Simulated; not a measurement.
# OBi, a composed functional: a self-consistent calculation at fixed positions

Program: an electronic-structure code (development build), plane waves with its own PAW datasets. The cell is a known structure type with other elements put in, then strained and with its atoms displaced. It was generated, and needn't be a real material.

## Input

Lengths are in Å, energies in eV and positions fractional. Keys for the starting density, mixing and convergence are left out.

```yaml
crystal:
  lattice:
    - [3.287866, -0.026405, -0.01313]
    - [-0.026405, 3.24418, 0.042574]
    - [-0.01313, 0.042574, 3.228744]
  atoms:
    - { symbol: O, position: [0.487657, 0.59092, 0.48196] }
    - { symbol: Bi, position: [0.044804, 0.03994, 0.007861] }
kpoints:
  mp_grid: { grid: [6, 6, 6], shift: [0.0, 0.5, 0.0] }
magnetization:
  spin_polarized: false
scf:
  occupations: { method: methfessel_paxton, width: 0.0128 }
  lower_state_search: "off"
hamiltonian:
  pseudopotentials: { kind: paw }
  xc:
    exchange: { pbe: { weight: 1.0, kappa: 1.273, mu: 0.1328 } }
    correlation: lda
basis:
  ecutwfc: 420
```

## Result

- Free energy: -12911.8801 eV per cell, -6455.9401 eV per atom (its zero depends on the PAW datasets)
- Energy extrapolated to zero smearing: -12911.8801 eV per cell
- Valence electrons: 21
- k-points at the start of the run: 108
- Spin: not polarised

Electrons near each atom are the smooth valence density's integral over a sphere (radii in Å: O 0.95, Bi 1.40). The spheres may overlap, only waves up to 11 Å⁻¹ are summed, and the values aren't ionic charges.

| Atom | Electrons |
|---|---|
| O 1 | 5.47 |
| Bi 2 | 12.65 |

Long-wave Fourier components of the smooth valence density, as its integral over the cell times exp(-iG·r), in electrons:

| h k l | d, Å | Re | Im |
|---|---|---|---|
| 1 0 0 | 3.288 | 3.52 | -2.73 |
| 0 1 0 | 3.243 | 4.24 | 0.43 |
| 0 0 1 | 3.228 | 3.76 | -0.94 |
| 1 -1 0 | 2.327 | 8.57 | 2.02 |
| 0 1 1 | 2.318 | 8.61 | -3.26 |
| 1 0 -1 | 2.312 | 9.06 | -1.42 |
| 1 0 1 | 2.294 | 8.76 | -1.13 |
| 1 1 0 | 2.291 | 7.90 | -4.50 |
| 0 1 -1 | 2.258 | 8.03 | -3.30 |
| 1 -1 -1 | 1.910 | 1.69 | -1.32 |
| 1 1 1 | 1.880 | 0.79 | -1.16 |
| 1 -1 1 | 1.867 | 1.94 | -2.12 |
| 1 1 -1 | 1.857 | 1.23 | -0.28 |
| 2 0 0 | 1.644 | 4.53 | -1.21 |

This state isn't known to be the ground state.
